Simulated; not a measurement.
# Nb3Ir3Ge3, PBE: a self-consistent calculation at fixed positions

Program: an electronic-structure code (development build), plane waves with its own PAW datasets. The cell is a known structure type with other elements put in, at an estimated volume. It was generated, and needn't be a real material.

## Input

Lengths are in Å, energies in eV and positions fractional. Keys for the starting density, mixing and convergence are left out.

```yaml
crystal:
  lattice:
    - [6.613116, 0.0, 0.0]
    - [-3.306558, 5.727131, 0.0]
    - [0.0, 0.0, 3.671594]
  atoms:
    - { symbol: Nb, position: [0.582, 0.0, 0.5] }
    - { symbol: Nb, position: [0.418, 0.418, 0.5] }
    - { symbol: Nb, position: [0.0, 0.582, 0.5] }
    - { symbol: Ir, position: [0.252, 0.0, 0.0] }
    - { symbol: Ir, position: [0.748, 0.748, 0.0] }
    - { symbol: Ir, position: [0.0, 0.252, 0.0] }
    - { symbol: Ge, position: [0.3333, 0.6667, 0.0] }
    - { symbol: Ge, position: [0.6667, 0.3333, 0.0] }
    - { symbol: Ge, position: [0.0, 0.0, 0.5] }
kpoints:
  mp_grid: { grid: [3, 3, 5], shift: [0.0, 0.0, 0.5] }
magnetization:
  spin_polarized: false
scf:
  occupations: { method: fermi_dirac }
  lower_state_search: "off"
hamiltonian:
  pseudopotentials: { kind: paw }
  xc: pbe
basis:
  ecutwfc: 420
```

## Result

- Free energy: -62351.5420 eV per cell, -6927.9491 eV per atom (its zero depends on the PAW datasets)
- Energy extrapolated to zero smearing: -62351.4342 eV per cell
- Valence electrons: 132
- k-points at the start of the run: 12
- Spin: not polarised

Electrons near each atom are the smooth valence density's integral over a sphere (radii in Å: Nb 1.40, Ir 1.40, Ge 1.40). The spheres may overlap, only waves up to 11 Å⁻¹ are summed, and the values aren't ionic charges.

| Atom | Electrons |
|---|---|
| Nb 1 | 11.33 |
| Nb 2 | 11.33 |
| Nb 3 | 11.33 |
| Ir 4 | 16.24 |
| Ir 5 | 16.24 |
| Ir 6 | 16.24 |
| Ge 7 | 13.66 |
| Ge 8 | 13.66 |
| Ge 9 | 13.84 |

Long-wave Fourier components of the smooth valence density, as the integral over the cell of the density times exp(-iG·r), in electrons:

| h k l | d, Å | Re | Im |
|---|---|---|---|
| 1 0 0 | 5.727 | 6.28 | 0.00 |
| 0 1 0 | 5.727 | 6.28 | 0.00 |
| 1 -1 0 | 5.727 | 6.27 | 0.00 |
| 0 0 1 | 3.672 | 21.4 | 0.00 |
| 1 1 0 | 3.307 | 10.2 | -8.33 |
| 2 -1 0 | 3.307 | 10.2 | 8.33 |
| 1 -2 0 | 3.307 | 10.2 | -8.33 |
| 0 1 1 | 3.091 | -4.54 | 0.00 |
| 0 1 -1 | 3.091 | -4.54 | 0.00 |
| 1 0 1 | 3.091 | -4.54 | 0.00 |
| 1 0 -1 | 3.091 | -4.54 | 0.00 |
| 1 -1 1 | 3.091 | -4.55 | 0.00 |
| 1 -1 -1 | 3.091 | -4.55 | 0.00 |
| 2 0 0 | 2.864 | 3.37 | 0.00 |

This state isn't known to be the ground state.
